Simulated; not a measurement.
# Bi6Ba2Hg2, r2SCAN: a self-consistent calculation at fixed positions

Program: an electronic-structure code (development build), plane waves with its own PAW datasets. The cell is a known structure type with other elements put in, at an estimated volume. It was generated, and needn't be a real material.

## Input

Lengths are in Å, energies in eV and positions fractional. Keys for the starting density, mixing and convergence are left out.

```yaml
crystal:
  lattice:
    - [0.0493, 5.120097, 5.150223]
    - [0.0493, -5.120097, 5.150223]
    - [5.115472, 0.0, -5.150223]
  atoms:
    - { symbol: Bi, position: [0.7235, 0.2765, 0.0] }
    - { symbol: Bi, position: [0.2765, 0.7235, 0.0] }
    - { symbol: Ba, position: [0.2532, 0.2532, 0.0042] }
    - { symbol: Ba, position: [0.7468, 0.7468, 0.9958] }
    - { symbol: Hg, position: [0.5, 0.0, 0.5] }
    - { symbol: Hg, position: [0.0, 0.5, 0.5] }
    - { symbol: Bi, position: [0.1926, 0.1926, 0.4476] }
    - { symbol: Bi, position: [0.8074, 0.8074, 0.5524] }
    - { symbol: Bi, position: [0.285, 0.715, 0.5] }
    - { symbol: Bi, position: [0.715, 0.285, 0.5] }
kpoints:
  mp_grid: { grid: [3, 3, 4], shift: [0.5, 0.5, 0.5] }
magnetization:
  spin_polarized: false
scf:
  occupations: { method: fermi_dirac, width: 0.0311 }
  lower_state_search: "off"
hamiltonian:
  pseudopotentials: { kind: paw }
  xc: r2scan
basis:
  ecutwfc: 500
```

## Result

- Free energy: -114044.9447 eV per cell, -11404.4945 eV per atom (its zero depends on the PAW datasets)
- Energy extrapolated to zero smearing: -114044.9372 eV per cell
- Valence electrons: 150
- k-points at the start of the run: 12
- Spin: not polarised

Electrons near each atom are the smooth valence density's integral over a sphere (radii in Å: Bi 1.40, Ba 1.40, Hg 1.40). The spheres may overlap, only waves up to 11 Å⁻¹ are summed, and the values aren't ionic charges.

| Atom | Electrons |
|---|---|
| Bi 1 | 13.09 |
| Bi 2 | 13.09 |
| Ba 3 | 7.44 |
| Ba 4 | 7.44 |
| Hg 5 | 19.27 |
| Hg 6 | 19.27 |
| Bi 7 | 13.09 |
| Bi 8 | 13.09 |
| Bi 9 | 13.09 |
| Bi 10 | 13.09 |

Long-wave Fourier components of the smooth valence density, as its integral over the cell times exp(-iG·r), in electrons:

| h k l | d, Å | Re | Im |
|---|---|---|---|
| 0 1 0 | 5.960 | -1.07 | 0.00 |
| 1 0 0 | 5.960 | -1.07 | 0.00 |
| 0 1 -1 | 5.922 | 0.61 | 0.00 |
| 1 0 -1 | 5.922 | 0.61 | 0.00 |
| 0 0 1 | 5.165 | -42.5 | 0.00 |
| 1 1 -1 | 5.150 | 42.0 | 0.00 |
| 1 -1 0 | 5.120 | -40.2 | 0.00 |
| 1 1 0 | 3.664 | -14.0 | 0.00 |
| 1 -1 1 | 3.636 | 18.9 | 0.00 |
| 1 -1 -1 | 3.636 | 18.9 | 0.00 |
| 0 2 -1 | 3.631 | -20.8 | 0.00 |
| 2 0 -1 | 3.631 | -20.8 | 0.00 |
| 1 1 -2 | 3.630 | -18.6 | 0.00 |
| 0 1 1 | 3.119 | -9.98 | 0.00 |

This state isn't known to be the ground state.
